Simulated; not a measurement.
# Li2GeFO6, PBE: a self-consistent calculation at fixed positions

Program: an electronic-structure code (development build), plane waves with its own PAW datasets. The cell is a known structure type with other elements put in, at an estimated volume. It was generated, and needn't be a real material.

## Input

Lengths are in Å, energies in eV and positions fractional. Keys for the starting density, mixing and convergence are left out.

```yaml
crystal:
  lattice:
    - [2.33235, 4.039746, 0.0]
    - [-2.33235, 4.039746, 0.0]
    - [0.0, -2.693164, 4.461464]
  atoms:
    - { symbol: Li, position: [0.30167, 0.30167, 0.90501] }
    - { symbol: Li, position: [0.03233, 0.03233, 0.09699] }
    - { symbol: Ge, position: [0.50701, 0.50701, 0.52103] }
    - { symbol: F, position: [0.82695, 0.82695, 0.48085] }
    - { symbol: O, position: [0.873, 0.617, 0.725] }
    - { symbol: O, position: [0.235, 0.873, 0.725] }
    - { symbol: O, position: [0.617, 0.235, 0.725] }
    - { symbol: O, position: [0.103, 0.455, 0.275] }
    - { symbol: O, position: [0.717, 0.103, 0.275] }
    - { symbol: O, position: [0.455, 0.717, 0.275] }
kpoints:
  mp_grid: { grid: [5, 5, 4], shift: [0.0, 0.0, 0.5] }
magnetization:
  spin_polarized: false
scf:
  occupations: { method: fermi_dirac }
  lower_state_search: "off"
hamiltonian:
  pseudopotentials: { kind: paw }
  xc: pbe
basis:
  ecutwfc: 420
```

## Result

- Free energy: -8899.8540 eV per cell, -889.9854 eV per atom (its zero depends on the PAW datasets)
- Energy extrapolated to zero smearing: -8899.7365 eV per cell
- Valence electrons: 63
- k-points at the start of the run: 50
- Spin: not polarised

Electrons near each atom are the smooth valence density's integral over a sphere (radii in Å: Li 1.40, Ge 1.40, F 0.96, O 0.95). The spheres may overlap, only waves up to 11 Å⁻¹ are summed, and the values aren't ionic charges.

| Atom | Electrons |
|---|---|
| Li 1 | 3.85 |
| Li 2 | 3.88 |
| Ge 3 | 16.14 |
| F 4 | 6.51 |
| O 5 | 5.60 |
| O 6 | 5.60 |
| O 7 | 5.60 |
| O 8 | 5.56 |
| O 9 | 5.56 |
| O 10 | 5.56 |

Long-wave Fourier components of the smooth valence density, as its integral over the cell times exp(-iG·r), in electrons:

| h k l | d, Å | Re | Im |
|---|---|---|---|
| 0 0 1 | 4.462 | -18.2 | 0.80 |
| 1 1 -1 | 3.867 | -8.22 | -5.45 |
| 0 1 0 | 3.867 | -8.22 | 5.45 |
| 1 0 0 | 3.867 | -8.22 | 5.45 |
| 0 1 -1 | 3.458 | 8.97 | -6.26 |
| 1 0 -1 | 3.458 | 8.97 | -6.26 |
| 1 1 0 | 3.458 | 8.97 | 6.26 |
| 0 1 1 | 2.577 | 7.74 | -7.40 |
| 1 0 1 | 2.577 | 7.74 | -7.40 |
| 1 1 -2 | 2.577 | 7.74 | 7.40 |
| 1 2 -1 | 2.332 | 5.60 | 0.06 |
| 2 1 -1 | 2.332 | 5.60 | -0.06 |
| 1 -1 0 | 2.332 | 5.60 | 0.06 |
| 0 1 -2 | 2.231 | -5.13 | 1.53 |

This state isn't known to be the ground state.
